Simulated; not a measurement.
# O3Cu2Cs2, r2SCAN +U: a self-consistent calculation at fixed positions

Program: an electronic-structure code (development build), plane waves with its own PAW datasets. The cell is a known structure type with other elements put in, at an estimated volume. It was generated, and needn't be a real material.

## Input

Lengths are in Å, energies in eV and positions fractional. Keys for the starting density, mixing and convergence are left out.

```yaml
crystal:
  lattice:
    - [2.95763556, 5.1227747, 0.0]
    - [-2.95763556, 5.1227747, 0.0]
    - [0.0, -3.41517976, 4.89246159]
  atoms:
    - { symbol: O, position: [0.0, 0.0, 0.5] }
    - { symbol: O, position: [0.5, 0.0, 0.5] }
    - { symbol: O, position: [0.0, 0.5, 0.5] }
    - { symbol: Cu, position: [0.2351, 0.2351, 0.7053], spin: 1.0 }
    - { symbol: Cu, position: [0.7649, 0.7649, 0.2947], spin: 1.0 }
    - { symbol: Cs, position: [0.0, 0.0, 0.0] }
    - { symbol: Cs, position: [0.5, 0.5, 0.5] }
kpoints:
  mp_grid: { grid: [4, 4, 4], shift: [0.0, 0.0, 0.5] }
magnetization:
  spin_polarized: true
scf:
  occupations: { method: gaussian, width: 0.018 }
hamiltonian:
  pseudopotentials: { kind: paw }
  xc: r2scan
  hubbard:
    projectors: all-electron-ortho-atomic
    sites: [{ species: Cu, l: d, u_eff: 1.13 }]
basis:
  ecutwfc: 500
```

## Result

- Free energy: -26335.4126 eV per cell, -3762.2018 eV per atom (its zero depends on the PAW datasets)
- Energy extrapolated to zero smearing: -26335.4124 eV per cell
- Valence electrons: 74
- k-points at the start of the run: 10
- Spin: collinear
- Total spin moment of the cell: about 0.9 μB

Electrons near each atom are the smooth valence density's integral over a sphere (radii in Å: O 0.95, Cu 1.40, Cs 1.40). The spheres may overlap, only waves up to 11 Å⁻¹ are summed, and the values aren't ionic charges. The spin moments are the program's own, from other spheres that don't overlap.

| Atom | Electrons | Spin moment, μB |
|---|---|---|
| O 1 | 5.55 | 0.16 |
| O 2 | 5.55 | 0.16 |
| O 3 | 5.55 | 0.16 |
| Cu 4 | 18.55 | 0.16 |
| Cu 5 | 18.55 | 0.16 |
| Cs 6 | 6.71 | 0.00 |
| Cs 7 | 6.68 | -0.01 |

Long-wave Fourier components of the smooth valence density, as its integral over the cell times exp(-iG·r), in electrons:

| h k l | d, Å | Re | Im |
|---|---|---|---|
| 0 0 1 | 4.893 | -26.3 | 0.00 |
| 1 1 -1 | 4.837 | 8.76 | 0.00 |
| 0 1 0 | 4.837 | 8.76 | 0.00 |
| 1 0 0 | 4.837 | 8.76 | 0.00 |
| 0 1 -1 | 4.201 | -27.2 | 0.00 |
| 1 0 -1 | 4.201 | -27.2 | 0.00 |
| 1 1 0 | 4.201 | -27.2 | 0.00 |
| 0 1 1 | 2.983 | 28.4 | 0.00 |
| 1 0 1 | 2.983 | 28.4 | 0.00 |
| 1 1 -2 | 2.983 | 28.4 | 0.00 |
| 1 2 -1 | 2.958 | 30.1 | 0.00 |
| 1 -1 0 | 2.958 | 30.1 | 0.00 |
| 2 1 -1 | 2.958 | 30.1 | 0.00 |
| 0 1 -2 | 2.547 | 15.9 | 0.00 |

This state isn't known to be the ground state.
